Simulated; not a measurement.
# Bi4Al6S4, PBEsol: a self-consistent calculation at fixed positions

Program: an electronic-structure code (development build), plane waves with its own PAW datasets. The cell is a known structure type with other elements put in, at an estimated volume. It was generated, and needn't be a real material.

## Input

Lengths are in Å, energies in eV and positions fractional. Keys for the starting density, mixing and convergence are left out.

```yaml
crystal:
  lattice:
    - [-4.167632, 4.167632, 4.167632]
    - [4.167632, -4.167632, 4.167632]
    - [4.167632, 4.167632, -4.167632]
  atoms:
    - { symbol: Bi, position: [0.5, 0.0, 0.4864] }
    - { symbol: Bi, position: [0.0136, 0.0136, 0.0136] }
    - { symbol: Bi, position: [0.0, 0.4864, 0.5] }
    - { symbol: Bi, position: [0.4864, 0.5, 0.0] }
    - { symbol: Al, position: [0.25, 0.5367, 0.2867] }
    - { symbol: Al, position: [0.75, 0.9633, 0.2133] }
    - { symbol: Al, position: [0.2867, 0.25, 0.5367] }
    - { symbol: Al, position: [0.2133, 0.75, 0.9633] }
    - { symbol: Al, position: [0.5367, 0.2867, 0.25] }
    - { symbol: Al, position: [0.9633, 0.2133, 0.75] }
    - { symbol: S, position: [0.9484, 0.5, 0.0] }
    - { symbol: S, position: [0.0, 0.9484, 0.5] }
    - { symbol: S, position: [0.5516, 0.5516, 0.5516] }
    - { symbol: S, position: [0.5, 0.0, 0.9484] }
kpoints:
  mp_grid: { grid: [3, 3, 3], shift: [0.0, 0.0, 0.0] }
magnetization:
  spin_polarized: false
scf:
  occupations: { method: gaussian, width: 0.1584 }
  lower_state_search: "off"
hamiltonian:
  pseudopotentials: { kind: paw }
  xc: pbesol
basis:
  ecutwfc: 420
```

## Result

- Free energy: -55657.0239 eV per cell, -3975.5017 eV per atom (its zero depends on the PAW datasets)
- Energy extrapolated to zero smearing: -55656.9842 eV per cell
- Valence electrons: 102
- k-points at the start of the run: 4
- Spin: not polarised

Electrons near each atom are the smooth valence density's integral over a sphere (radii in Å: Bi 1.40, Al 1.40, S 1.32). The spheres may overlap, only waves up to 11 Å⁻¹ are summed, and the values aren't ionic charges.

| Atom | Electrons |
|---|---|
| Bi 1 | 13.04 |
| Bi 2 | 13.04 |
| Bi 3 | 13.04 |
| Bi 4 | 13.04 |
| Al 5 | 2.26 |
| Al 6 | 2.26 |
| Al 7 | 2.26 |
| Al 8 | 2.26 |
| Al 9 | 2.26 |
| Al 10 | 2.26 |
| S 11 | 5.46 |
| S 12 | 5.46 |
| S 13 | 5.46 |
| S 14 | 5.46 |

Long-wave Fourier components of the smooth valence density, as its integral over the cell times exp(-iG·r), in electrons:

| h k l | d, Å | Re | Im |
|---|---|---|---|
| 0 0 1 | 5.894 | 0.00 | -1.87 |
| 0 1 0 | 5.894 | 0.00 | -1.87 |
| 0 1 -1 | 5.894 | 0.00 | 1.87 |
| 1 0 0 | 5.894 | 0.00 | -1.87 |
| 1 0 -1 | 5.894 | 0.00 | -1.87 |
| 1 -1 0 | 5.894 | 0.00 | 1.87 |
| 1 1 -1 | 4.168 | 24.7 | 0.00 |
| 1 -1 1 | 4.168 | 24.7 | 0.00 |
| 1 -1 -1 | 4.168 | 24.7 | 0.00 |
| 0 1 1 | 3.403 | -0.02 | -1.62 |
| 0 1 -2 | 3.403 | -0.02 | -1.62 |
| 1 0 1 | 3.403 | -0.02 | -1.62 |
| 1 0 -2 | 3.403 | 0.02 | 1.62 |
| 1 -2 0 | 3.403 | -0.02 | -1.62 |

This state isn't known to be the ground state.
